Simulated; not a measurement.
# S5Tl6B2Se, a composed functional: a self-consistent calculation at fixed positions

Program: an electronic-structure code (development build), plane waves with its own PAW datasets. The cell is a crystal's, with a point defect. It was generated, and needn't be a real material.

## Input

Lengths are in Å, energies in eV and positions fractional. Keys for the starting density, mixing and convergence are left out.

```yaml
crystal:
  lattice:
    - [5.581264, 0.051889, -0.066092]
    - [0.092446, 9.791854, -0.061212]
    - [-1.050358, -0.050815, 6.635688]
  atoms:
    - { symbol: S, position: [0.693248, 0.238134, 0.451648] }
    - { symbol: S, position: [0.297411, 0.748917, 0.561631] }
    - { symbol: Tl, position: [0.731749, 0.547553, 0.326978] }
    - { symbol: Tl, position: [0.259621, 0.045578, 0.682131] }
    - { symbol: Tl, position: [0.282744, 0.444584, 0.682957] }
    - { symbol: Tl, position: [0.734571, 0.942873, 0.354488] }
    - { symbol: B, position: [0.39586, 0.243274, 0.243783] }
    - { symbol: B, position: [0.608252, 0.747182, 0.751821] }
    - { symbol: S, position: [0.27509, 0.076825, 0.175778] }
    - { symbol: S, position: [0.768793, 0.57059, 0.829464] }
    - { symbol: Se, position: [0.778302, 0.906801, 0.827023] }
    - { symbol: S, position: [0.247876, 0.417646, 0.168108] }
    - { symbol: Tl, position: [0.823632, 0.240605, 0.004142] }
    - { symbol: Tl, position: [0.1675, 0.745759, 0.042916] }
kpoints:
  mp_grid: { grid: [3, 2, 3], shift: [0.5, 0.5, 0.5] }
magnetization:
  spin_polarized: false
scf:
  occupations: { method: methfessel_paxton, width: 0.0122 }
  lower_state_search: "off"
hamiltonian:
  pseudopotentials: { kind: paw }
  xc: { exchange: r2scan, correlation: pbesol }
total_charge: 1
basis:
  ecutwfc: 500
```

## Result

- Free energy: -79191.1169 eV per cell, -5656.5084 eV per atom (its zero depends on the PAW datasets)
- Energy extrapolated to zero smearing: -79191.1168 eV per cell
- Valence electrons: 129
- k-points at the start of the run: 9
- Spin: not polarised

Electrons near each atom are the smooth valence density's integral over a sphere (radii in Å: S 1.32, Tl 1.40, B 1.15, Se 1.40). The spheres may overlap, only waves up to 11 Å⁻¹ are summed, and the values aren't ionic charges.

| Atom | Electrons |
|---|---|
| S 1 | 5.29 |
| S 2 | 5.29 |
| Tl 3 | 11.10 |
| Tl 4 | 11.12 |
| Tl 5 | 11.10 |
| Tl 6 | 11.13 |
| B 7 | 2.97 |
| B 8 | 2.93 |
| S 9 | 5.46 |
| S 10 | 5.30 |
| Se 11 | 15.25 |
| S 12 | 5.34 |
| Tl 13 | 11.12 |
| Tl 14 | 11.14 |

Long-wave Fourier components of the smooth valence density, as its integral over the cell times exp(-iG·r), in electrons:

| h k l | d, Å | Re | Im |
|---|---|---|---|
| 0 1 0 | 9.790 | 8.65 | 5.82 |
| 0 0 1 | 6.622 | 5.23 | 7.21 |
| 0 1 -1 | 5.517 | 8.25 | -6.33 |
| 1 0 0 | 5.502 | 0.61 | 9.49 |
| 0 1 1 | 5.454 | -4.50 | 8.66 |
| 0 2 0 | 4.895 | 11.7 | 8.53 |
| 1 1 0 | 4.830 | -0.39 | 10.4 |
| 1 -1 0 | 4.763 | 5.05 | 4.84 |
| 1 0 -1 | 4.631 | 5.93 | 1.07 |
| 1 1 -1 | 4.223 | 12.7 | 7.46 |
| 1 -1 -1 | 4.151 | 1.40 | -7.59 |
| 0 2 -1 | 3.960 | -9.21 | -4.55 |
| 1 0 1 | 3.921 | 20.9 | 3.31 |
| 0 2 1 | 3.914 | -26.5 | 7.98 |

This state isn't known to be the ground state.
